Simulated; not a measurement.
# F10Eu2, PBE: a self-consistent calculation at fixed positions

Program: an electronic-structure code (development build), plane waves with its own PAW datasets. The cell is a known structure type with other elements put in, then strained and with its atoms displaced. It was generated, and needn't be a real material.

## Input

Lengths are in Å, energies in eV and positions fractional. Keys for the starting density, mixing and convergence are left out.

```yaml
crystal:
  lattice:
    - [-0.073885, 5.111558, 0.089712]
    - [5.332088, -0.073885, -0.084566]
    - [2.714634, 2.4281, -5.49938]
  atoms:
    - { symbol: F, position: [0.117398, 0.334649, 0.902707] }
    - { symbol: F, position: [0.827504, 0.956733, 0.419698] }
    - { symbol: F, position: [0.473634, 0.753735, 0.912373] }
    - { symbol: F, position: [0.257955, 0.615256, 0.417042] }
    - { symbol: F, position: [0.87059, 0.667563, 0.087492] }
    - { symbol: F, position: [0.172338, 0.0334, 0.581664] }
    - { symbol: F, position: [0.529079, 0.241156, 0.085934] }
    - { symbol: F, position: [0.738496, 0.384484, 0.587758] }
    - { symbol: Eu, position: [0.871679, 0.623929, 0.751777] }
    - { symbol: Eu, position: [0.115404, 0.367846, 0.259895] }
    - { symbol: F, position: [0.375663, 0.115992, 0.752887] }
    - { symbol: F, position: [0.619711, 0.865722, 0.258673] }
kpoints:
  mp_grid: { grid: [4, 4, 4], shift: [0.5, 0.5, 0.5] }
magnetization:
  spin_polarized: false
scf:
  occupations: { method: fermi_dirac }
  lower_state_search: "off"
hamiltonian:
  pseudopotentials: { kind: paw }
  xc: pbe
basis:
  ecutwfc: 420
```

## Result

- Free energy: -25602.7171 eV per cell, -2133.5598 eV per atom (its zero depends on the PAW datasets)
- Energy extrapolated to zero smearing: -25601.9599 eV per cell
- Valence electrons: 104
- k-points at the start of the run: 32
- Spin: not polarised

Electrons near each atom are the smooth valence density's integral over a sphere (radii in Å: F 0.96, Eu 1.40). The spheres may overlap, only waves up to 11 Å⁻¹ are summed, and the values aren't ionic charges.

| Atom | Electrons |
|---|---|
| F 1 | 6.65 |
| F 2 | 6.66 |
| F 3 | 6.63 |
| F 4 | 6.63 |
| F 5 | 6.65 |
| F 6 | 6.66 |
| F 7 | 6.63 |
| F 8 | 6.64 |
| Eu 9 | 14.80 |
| Eu 10 | 14.71 |
| F 11 | 6.41 |
| F 12 | 6.41 |

Long-wave Fourier components of the smooth valence density, as its integral over the cell times exp(-iG·r), in electrons:

| h k l | d, Å | Re | Im |
|---|---|---|---|
| 0 0 1 | 5.497 | -1.41 | 0.67 |
| 0 1 1 | 4.854 | -11.6 | -0.18 |
| 0 1 0 | 4.738 | -11.9 | 0.46 |
| 1 0 0 | 4.693 | 11.0 | 1.07 |
| 1 0 1 | 4.574 | -11.7 | 0.66 |
| 1 -1 0 | 3.739 | 0.80 | -0.15 |
| 1 1 1 | 3.638 | -0.53 | -0.29 |
| 1 -1 -1 | 3.160 | -28.0 | -0.64 |
| 0 1 2 | 3.064 | -3.70 | -0.07 |
| 1 1 0 | 3.038 | -28.6 | -2.18 |
| 1 1 2 | 3.030 | 28.0 | -0.22 |
| 1 -1 1 | 3.028 | 26.5 | -1.36 |
| 1 0 -1 | 3.026 | -5.26 | 0.90 |
| 0 1 -1 | 2.977 | -4.56 | 0.27 |

This state isn't known to be the ground state.
